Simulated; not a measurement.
# O2YMn, HSE06: a self-consistent calculation at fixed positions

Program: an electronic-structure code (development build), plane waves with its own PAW datasets. The cell is a known structure type with other elements put in, at an estimated volume. It was generated, and needn't be a real material.

## Input

Lengths are in Å, energies in eV and positions fractional. Keys for the starting density, mixing and convergence are left out.

```yaml
crystal:
  lattice:
    - [0.0, 2.99328323, 0.0]
    - [2.94618609, -1.49664161, 0.0]
    - [-0.59630149, 1.49664161, -5.56294471]
  atoms:
    - { symbol: O, position: [0.278, 0.761, 0.205], spin: 0.0 }
    - { symbol: O, position: [0.722, 0.239, 0.795], spin: 0.0 }
    - { symbol: "Y", position: [0.5, 0.5, 0.5], spin: 0.0 }
    - { symbol: Mn, position: [0.0, 0.0, 0.0], spin: 4.5 }
kpoints:
  mp_grid: { grid: [3, 2, 1], shift: [0, 0, 0] }
magnetization:
  spin_polarized: true
scf:
  occupations: { method: gaussian, width: 0.0284 }
hamiltonian:
  pseudopotentials: { kind: paw }
  xc: hse06
basis:
  ecutwfc: 420
```

## Result

The hybrid ran on the mesh above. Its free energy and density were then corrected to a 7×6×3 mesh, by adding the change that a PBE run showed between the two meshes.

- Free energy: -8887.0941 eV per cell, -2221.7735 eV per atom (its zero depends on the PAW datasets)
- Valence electrons: 38
- k-points at the start of the run: 4
- Spin: collinear
- Total spin moment of the cell: about 4.3 μB

Electrons near each atom are the smooth valence density's integral over a sphere (radii in Å: O 0.95, Y 1.40, Mn 1.40). The spheres may overlap, only waves up to 11 Å⁻¹ are summed, and the values aren't ionic charges. The spin moments are the program's own, from other spheres that don't overlap.

| Atom | Electrons | Spin moment, μB |
|---|---|---|
| O 1 | 5.75 | 0.07 |
| O 2 | 5.75 | 0.07 |
| Y 3 | 9.05 | -0.26 |
| Mn 4 | 14.52 | 4.06 |

Long-wave Fourier components of the smooth valence density, as its integral over the cell times exp(-iG·r), in electrons:

| h k l | d, Å | Re | Im |
|---|---|---|---|
| 0 0 1 | 5.563 | 7.82 | 0.00 |
| 0 1 0 | 2.929 | 5.76 | 0.00 |
| 0 0 2 | 2.781 | 7.47 | 0.00 |
| 0 1 -1 | 2.714 | 6.45 | 0.00 |
| 1 0 0 | 2.621 | 3.69 | 0.00 |
| 1 -1 1 | 2.621 | 3.68 | 0.00 |
| 1 0 1 | 2.564 | 5.68 | 0.00 |
| 1 -1 0 | 2.564 | 5.68 | 0.00 |
| 0 1 1 | 2.485 | 21.1 | 0.00 |
| 1 0 -1 | 2.216 | 18.1 | 0.00 |
| 1 -1 2 | 2.216 | 18.1 | 0.00 |
| 0 1 -2 | 2.134 | 0.98 | 0.00 |
| 1 0 2 | 2.116 | 2.43 | 0.00 |
| 1 -1 -1 | 2.116 | 2.44 | 0.00 |

This state isn't known to be the ground state.
